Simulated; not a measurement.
# SSe, r2SCAN with spin-orbit coupling: a self-consistent calculation at fixed positions

Program: an electronic-structure code (development build), plane waves with its own PAW datasets. The cell is a known structure type with other elements put in, then strained and with its atoms displaced. It was generated, and needn't be a real material.

## Input

Lengths are in Å, energies in eV and positions fractional. Keys for the starting density, mixing and convergence are left out.

```yaml
crystal:
  lattice:
    - [0.004375, 2.720158, 2.679819]
    - [2.753112, -0.022373, 2.706567]
    - [2.745053, 2.738847, -0.014314]
  atoms:
    - { symbol: S, position: [0.514797, 0.515245, 0.485285] }
    - { symbol: Se, position: [0.000125, 0.988825, 0.006688] }
kpoints:
  mp_grid: { grid: [6, 6, 6], shift: [0.0, 0.0, 0.0] }
magnetization:
  noncollinear: true
  spin_orbit: true
scf:
  occupations: { method: fermi_dirac, width: 0.0986 }
hamiltonian:
  pseudopotentials: { kind: paw_fr }
  xc: r2scan
basis:
  ecutwfc: 500
```

## Result

- Free energy: -6379.4054 eV per cell, -3189.7027 eV per atom (its zero depends on the PAW datasets)
- Energy extrapolated to zero smearing: -6379.3903 eV per cell
- Valence electrons: 22
- k-points at the start of the run: 112
- Spin: spinor wavefunctions, with every site's spin moment under 0.01 μB

Electrons near each atom are the smooth valence density's integral over a sphere (radii in Å: S 1.32, Se 1.40). The spheres may overlap, only waves up to 11 Å⁻¹ are summed, and the values aren't ionic charges.

| Atom | Electrons |
|---|---|
| S 1 | 5.06 |
| Se 2 | 14.76 |

Long-wave Fourier components of the smooth valence density, as its integral over the cell times exp(-iG·r), in electrons:

| h k l | d, Å | Re | Im |
|---|---|---|---|
| 0 1 0 | 3.173 | 8.38 | 1.03 |
| 0 0 1 | 3.161 | 8.39 | -0.71 |
| 1 1 1 | 3.139 | 8.38 | 0.55 |
| 1 0 0 | 3.132 | 8.38 | 0.23 |
| 0 1 1 | 2.747 | 12.3 | 0.28 |
| 1 0 1 | 2.740 | 12.3 | -0.43 |
| 1 1 0 | 2.700 | 12.1 | 0.31 |
| 1 -1 0 | 1.941 | 8.17 | -0.53 |
| 1 1 2 | 1.939 | 8.18 | -0.11 |
| 0 1 -1 | 1.938 | 8.12 | 0.72 |
| 1 2 1 | 1.930 | 8.09 | 0.61 |
| 1 0 -1 | 1.921 | 8.07 | 0.19 |
| 2 1 1 | 1.909 | 8.00 | 0.08 |
| 1 -1 1 | 1.659 | 6.14 | -0.75 |

This state isn't known to be the ground state.
